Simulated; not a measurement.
# Sr4Pd4Al2, PBE: a self-consistent calculation at fixed positions

Program: an electronic-structure code (development build), plane waves with its own PAW datasets. The cell is strained, with displaced atoms. It was generated, and needn't be a real material.

## Input

Lengths are in Å, energies in eV and positions fractional. Keys for the starting density, mixing and convergence are left out.

```yaml
crystal:
  lattice:
    - [-5.080352, 0.019763, 2.982408]
    - [5.068922, -0.011536, 2.962711]
    - [-0.02913, 7.670822, 2.983165]
  atoms:
    - { symbol: Sr, position: [0.29255, 0.637132, 0.090099] }
    - { symbol: Sr, position: [0.740031, 0.387407, 0.909264] }
    - { symbol: Sr, position: [0.38157, 0.539231, 0.606659] }
    - { symbol: Sr, position: [0.092577, 0.880696, 0.395779] }
    - { symbol: Pd, position: [0.753142, 0.117252, 0.19734] }
    - { symbol: Pd, position: [0.321989, 0.003725, 0.742772] }
    - { symbol: Pd, position: [0.860112, 0.015958, 0.761596] }
    - { symbol: Pd, position: [0.759167, 0.593892, 0.245934] }
    - { symbol: Al, position: [0.014487, 0.936872, 0.002349] }
    - { symbol: Al, position: [0.762761, 0.266588, 0.500088] }
kpoints:
  mp_grid: { grid: [4, 4, 3], shift: [0.5, 0.0, 0.5] }
magnetization:
  spin_polarized: false
scf:
  occupations: { method: fermi_dirac }
  lower_state_search: "off"
hamiltonian:
  pseudopotentials: { kind: paw }
  xc: pbe
basis:
  ecutwfc: 420
```

## Result

- Free energy: -43147.4035 eV per cell, -4314.7404 eV per atom (its zero depends on the PAW datasets)
- Energy extrapolated to zero smearing: -43147.3295 eV per cell
- Valence electrons: 118
- k-points at the start of the run: 24
- Spin: not polarised

Electrons near each atom are the smooth valence density's integral over a sphere (radii in Å: Sr 1.40, Pd 1.40, Al 1.40). The spheres may overlap, only waves up to 11 Å⁻¹ are summed, and the values aren't ionic charges.

| Atom | Electrons |
|---|---|
| Sr 1 | 8.15 |
| Sr 2 | 8.20 |
| Sr 3 | 8.12 |
| Sr 4 | 8.20 |
| Pd 5 | 17.31 |
| Pd 6 | 17.44 |
| Pd 7 | 17.38 |
| Pd 8 | 17.56 |
| Al 9 | 2.73 |
| Al 10 | 2.16 |

Long-wave Fourier components of the smooth valence density, as its integral over the cell times exp(-iG·r), in electrons:

| h k l | d, Å | Re | Im |
|---|---|---|---|
| 0 0 1 | 7.667 | 7.29 | 0.96 |
| 1 -1 0 | 5.074 | -3.11 | -4.56 |
| 1 0 1 | 4.880 | 24.8 | 7.80 |
| 1 0 0 | 4.864 | 4.49 | 21.5 |
| 0 1 0 | 4.859 | 18.7 | 2.66 |
| 0 1 1 | 4.856 | 6.28 | 19.0 |
| 1 -1 1 | 4.244 | -12.3 | 9.71 |
| 1 -1 -1 | 4.220 | -7.30 | 0.21 |
| 0 0 2 | 3.833 | -41.6 | -8.46 |
| 1 0 2 | 3.634 | -7.55 | -11.6 |
| 0 1 -1 | 3.619 | -7.74 | -26.9 |
| 0 1 2 | 3.616 | -25.9 | 6.24 |
| 1 0 -1 | 3.614 | -22.2 | 13.8 |
| 1 -1 2 | 3.068 | 14.9 | 7.91 |

This state isn't known to be the ground state.
